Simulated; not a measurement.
# NaPdRb2F6, a composed functional: a self-consistent calculation at fixed positions

Program: an electronic-structure code (development build), plane waves with its own PAW datasets. The cell is a known structure type with other elements put in, at an estimated volume. It was generated, and needn't be a real material.

## Input

Lengths are in Å, energies in eV and positions fractional. Keys for the starting density, mixing and convergence are left out.

```yaml
crystal:
  lattice:
    - [0.0, 4.266214, 4.266214]
    - [4.266214, 0.0, 4.266214]
    - [4.266214, 4.266214, 0.0]
  atoms:
    - { symbol: Na, position: [0.5, 0.5, 0.5] }
    - { symbol: Pd, position: [0.0, 0.0, 0.0] }
    - { symbol: Rb, position: [0.25, 0.25, 0.25] }
    - { symbol: Rb, position: [0.75, 0.75, 0.75] }
    - { symbol: F, position: [0.766, 0.234, 0.234] }
    - { symbol: F, position: [0.234, 0.766, 0.234] }
    - { symbol: F, position: [0.234, 0.766, 0.766] }
    - { symbol: F, position: [0.766, 0.234, 0.766] }
    - { symbol: F, position: [0.234, 0.234, 0.766] }
    - { symbol: F, position: [0.766, 0.766, 0.234] }
kpoints:
  mp_grid: { grid: [2, 2, 2], shift: [0, 0, 0] }
magnetization:
  spin_polarized: false
scf:
  occupations: { method: fermi_dirac }
hamiltonian:
  pseudopotentials: { kind: paw }
  xc:
    exchange: pbe
    correlation: pbe
    exx: [{ coeff: 0.174, omega: 0.526 }, { coeff: 0.088 }]
basis:
  ecutwfc: 420
```

## Result

The hybrid ran on the mesh above. Its free energy and density were then corrected to a 4×4×4 mesh, by adding the change that a PBE run showed between the two meshes.

- Free energy: -19853.3338 eV per cell, -1985.3334 eV per atom (its zero depends on the PAW datasets)
- Valence electrons: 87
- k-points at the start of the run: 3
- Spin: not polarised

Electrons near each atom are the smooth valence density's integral over a sphere (radii in Å: Na 1.40, Pd 1.40, Rb 1.40, F 0.96). The spheres may overlap, only waves up to 11 Å⁻¹ are summed, and the values aren't ionic charges.

| Atom | Electrons |
|---|---|
| Na 1 | 8.43 |
| Pd 2 | 17.64 |
| Rb 3 | 7.45 |
| Rb 4 | 7.45 |
| F 5 | 6.72 |
| F 6 | 6.72 |
| F 7 | 6.72 |
| F 8 | 6.72 |
| F 9 | 6.72 |
| F 10 | 6.72 |

Long-wave Fourier components of the smooth valence density, as its integral over the cell times exp(-iG·r), in electrons:

| h k l | d, Å | Re | Im |
|---|---|---|---|
| 0 0 1 | 4.926 | 10.9 | 0.00 |
| 0 1 0 | 4.926 | 10.9 | 0.00 |
| 1 0 0 | 4.926 | 10.9 | 0.00 |
| 1 1 1 | 4.926 | 10.9 | 0.00 |
| 0 1 1 | 4.266 | 22.6 | 0.00 |
| 1 0 1 | 4.266 | 22.6 | 0.00 |
| 1 1 0 | 4.266 | 22.6 | 0.00 |
| 0 1 -1 | 3.017 | 15.9 | 0.00 |
| 1 0 -1 | 3.017 | 15.9 | 0.00 |
| 1 1 2 | 3.017 | 15.9 | 0.00 |
| 1 2 1 | 3.017 | 15.9 | 0.00 |
| 1 -1 0 | 3.017 | 15.9 | 0.00 |
| 2 1 1 | 3.017 | 15.9 | 0.00 |
| 1 1 -1 | 2.573 | 2.83 | 0.00 |

This state isn't known to be the ground state.
